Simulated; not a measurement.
# In10Zr2, a composed functional: a self-consistent calculation at fixed positions

Program: an electronic-structure code (development build), plane waves with its own PAW datasets. The cell is a known structure type with other elements put in, at an estimated volume. It was generated, and needn't be a real material.

## Input

Lengths are in Å, energies in eV and positions fractional. Keys for the starting density, mixing and convergence are left out.

```yaml
crystal:
  lattice:
    - [3.684987, 0.0, 0.0]
    - [1.842494, -6.718521, 0.0]
    - [0.0, 0.0, -12.730512]
  atoms:
    - { symbol: In, position: [0.6635, 0.673, 0.75] }
    - { symbol: In, position: [0.3365, 0.327, 0.25] }
    - { symbol: In, position: [0.2099, 0.5802, 0.5647] }
    - { symbol: In, position: [0.7901, 0.4198, 0.0647] }
    - { symbol: In, position: [0.7901, 0.4198, 0.4353] }
    - { symbol: In, position: [0.2099, 0.5802, 0.9353] }
    - { symbol: Zr, position: [0.3143, 0.3714, 0.75] }
    - { symbol: Zr, position: [0.6857, 0.6286, 0.25] }
    - { symbol: In, position: [0.9299, 0.1402, 0.8506] }
    - { symbol: In, position: [0.0701, 0.8598, 0.3506] }
    - { symbol: In, position: [0.0701, 0.8598, 0.1494] }
    - { symbol: In, position: [0.9299, 0.1402, 0.6494] }
kpoints:
  mp_grid: { grid: [5, 3, 2], shift: [0.0, 0.5, 0.5] }
magnetization:
  spin_polarized: false
scf:
  occupations: { method: gaussian, width: 0.0112 }
  lower_state_search: "off"
hamiltonian:
  pseudopotentials: { kind: paw }
  xc: { exchange: { pbe: 0.89, b88: 0.11 }, correlation: pbesol }
basis:
  ecutwfc: 420
```

## Result

- Free energy: -64470.2106 eV per cell, -5372.5176 eV per atom (its zero depends on the PAW datasets)
- Energy extrapolated to zero smearing: -64470.2106 eV per cell
- Valence electrons: 154
- k-points at the start of the run: 8
- Spin: not polarised

Electrons near each atom are the smooth valence density's integral over a sphere (radii in Å: In 1.40, Zr 1.40). The spheres may overlap, only waves up to 11 Å⁻¹ are summed, and the values aren't ionic charges.

| Atom | Electrons |
|---|---|
| In 1 | 11.59 |
| In 2 | 11.59 |
| In 3 | 11.63 |
| In 4 | 11.63 |
| In 5 | 11.63 |
| In 6 | 11.63 |
| Zr 7 | 10.53 |
| Zr 8 | 10.53 |
| In 9 | 11.63 |
| In 10 | 11.63 |
| In 11 | 11.63 |
| In 12 | 11.63 |

Long-wave Fourier components of the smooth valence density, as its integral over the cell times exp(-iG·r), in electrons:

| h k l | d, Å | Re | Im |
|---|---|---|---|
| 0 1 0 | 6.718 | -35.7 | 0.00 |
| 0 0 2 | 6.365 | -25.3 | 0.00 |
| 0 1 1 | 5.942 | 13.8 | 0.00 |
| 0 1 -1 | 5.942 | -13.8 | 0.00 |
| 0 1 2 | 4.621 | -10.4 | 0.00 |
| 0 1 -2 | 4.621 | -10.4 | 0.00 |
| 0 1 3 | 3.588 | -2.15 | 0.00 |
| 0 1 -3 | 3.588 | 2.15 | 0.00 |
| 1 0 0 | 3.554 | 25.1 | 0.00 |
| 1 1 0 | 3.554 | 25.1 | 0.00 |
| 1 0 1 | 3.423 | -0.33 | 0.00 |
| 1 0 -1 | 3.423 | 0.33 | 0.00 |
| 1 1 1 | 3.423 | 0.32 | 0.00 |
| 1 1 -1 | 3.423 | -0.32 | 0.00 |

This state isn't known to be the ground state.
